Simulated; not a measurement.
# PtLa, a composed functional: a self-consistent calculation at fixed positions

Program: an electronic-structure code (development build), plane waves with its own PAW datasets. The cell is a known structure type with other elements put in, then strained and with its atoms displaced. It was generated, and needn't be a real material.

## Input

Lengths are in Å, energies in eV and positions fractional. Keys for the starting density, mixing and convergence are left out.

```yaml
crystal:
  lattice:
    - [3.905002, 0.035084, 0.029519]
    - [0.035084, 3.844266, 0.022434]
    - [0.029519, 0.022434, 3.882647]
  atoms:
    - { symbol: Pt, position: [0.097893, 0.983328, 0.9736] }
    - { symbol: La, position: [0.559703, 0.539039, 0.574741] }
kpoints:
  mp_grid: { grid: [3, 3, 3], shift: [0, 0, 0] }
magnetization:
  spin_polarized: false
scf:
  occupations: { method: fermi_dirac }
hamiltonian:
  pseudopotentials: { kind: paw }
  xc:
    exchange: pbe
    correlation: pbe
    exx: { coeff: 0.307, omega: 0.269 }
basis:
  ecutwfc: 420
```

## Result

The hybrid ran on the mesh above. Its free energy and density were then corrected to a 5×5×5 mesh, by adding the change that a PBE run showed between the two meshes.

- Free energy: -18783.0768 eV per cell, -9391.5384 eV per atom (its zero depends on the PAW datasets)
- Valence electrons: 29
- k-points at the start of the run: 14
- Spin: not polarised

Electrons near each atom are the smooth valence density's integral over a sphere (radii in Å: Pt 1.40, La 1.40). The spheres may overlap, only waves up to 11 Å⁻¹ are summed, and the values aren't ionic charges.

| Atom | Electrons |
|---|---|
| Pt 1 | 16.92 |
| La 2 | 8.09 |

Long-wave Fourier components of the smooth valence density, as its integral over the cell times exp(-iG·r), in electrons:

| h k l | d, Å | Re | Im |
|---|---|---|---|
| 1 0 0 | 3.904 | 5.62 | -5.67 |
| 0 0 1 | 3.882 | 8.10 | 4.84 |
| 0 1 0 | 3.844 | 7.78 | 2.79 |
| 1 0 1 | 2.774 | 11.3 | -6.91 |
| 1 1 0 | 2.764 | 11.5 | -6.87 |
| 0 1 1 | 2.747 | 12.1 | 0.53 |
| 1 0 -1 | 2.732 | 10.3 | -6.69 |
| 0 1 -1 | 2.716 | 13.0 | 0.12 |
| 1 -1 0 | 2.715 | 10.6 | -6.93 |
| 1 1 1 | 2.272 | 6.25 | -0.63 |
| 1 1 -1 | 2.232 | 3.79 | -4.40 |
| 1 -1 1 | 2.227 | 4.66 | -2.78 |
| 1 -1 -1 | 2.222 | 2.72 | -6.49 |
| 2 0 0 | 1.952 | 2.92 | -6.59 |

This state isn't known to be the ground state.
